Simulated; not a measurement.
# Ni5Ce, PBE: a self-consistent calculation at fixed positions

Program: an electronic-structure code (development build), plane waves with its own PAW datasets. The cell is a slab in vacuum. It was generated, and needn't be a real material.

## Input

Lengths are in Å, energies in eV and positions fractional. Keys for the starting density, mixing and convergence are left out.

```yaml
crystal:
  lattice:
    - [4.874135, 0.0, 0.0]
    - [2.522963, 4.263685, 0.0]
    - [0.0, 0.0, 13.414963]
  atoms:
    - { symbol: Ni, position: [0.504594, 0.502386, 0.07539] }
    - { symbol: Ni, position: [0.491668, 0.064405, 0.056428] }
    - { symbol: Ni, position: [0.997155, 0.446597, 0.069763] }
    - { symbol: Ce, position: [0.91514, 0.034387, 0.22294] }
    - { symbol: Ni, position: [0.256891, 0.418205, 0.227463] }
    - { symbol: Ni, position: [0.616753, 0.740054, 0.210037] }
kpoints:
  mp_grid: { grid: [4, 4, 1], shift: [0.5, 0.0, 0.0] }
magnetization:
  spin_polarized: false
scf:
  occupations: { method: fermi_dirac }
  lower_state_search: "off"
hamiltonian:
  pseudopotentials: { kind: paw }
  xc: pbe
basis:
  ecutwfc: 420
```

## Result

- Free energy: -35770.5458 eV per cell, -5961.7576 eV per atom (its zero depends on the PAW datasets)
- Energy extrapolated to zero smearing: -35770.3629 eV per cell
- Valence electrons: 102
- k-points at the start of the run: 8
- Spin: not polarised

Electrons near each atom are the smooth valence density's integral over a sphere (radii in Å: Ni 1.38, Ce 1.40). The spheres may overlap, only waves up to 11 Å⁻¹ are summed, and the values aren't ionic charges.

| Atom | Electrons |
|---|---|
| Ni 1 | 17.67 |
| Ni 2 | 17.59 |
| Ni 3 | 17.65 |
| Ce 4 | 9.46 |
| Ni 5 | 17.54 |
| Ni 6 | 17.64 |

Long-wave Fourier components of the smooth valence density, as its integral over the cell times exp(-iG·r), in electrons:

| h k l | d, Å | Re | Im |
|---|---|---|---|
| 0 0 1 | 13.415 | 57.3 | -67.6 |
| 0 0 2 | 6.707 | -6.70 | -53.9 |
| 0 0 3 | 4.472 | -7.25 | -12.1 |
| 1 1 0 | 4.268 | -23.6 | 3.23 |
| 0 1 0 | 4.264 | -23.5 | -4.61 |
| 1 0 0 | 4.195 | -21.5 | -1.62 |
| 1 1 1 | 4.067 | -11.7 | 12.8 |
| 1 1 -1 | 4.067 | -18.3 | -15.0 |
| 0 1 1 | 4.063 | -12.6 | 8.30 |
| 0 1 -1 | 4.063 | -16.2 | -23.4 |
| 1 0 1 | 4.004 | -17.6 | 12.7 |
| 1 0 -1 | 4.004 | -14.0 | -10.9 |
| 1 1 2 | 3.601 | -3.87 | 7.92 |
| 1 1 -2 | 3.601 | 0.79 | -16.0 |

This state isn't known to be the ground state.
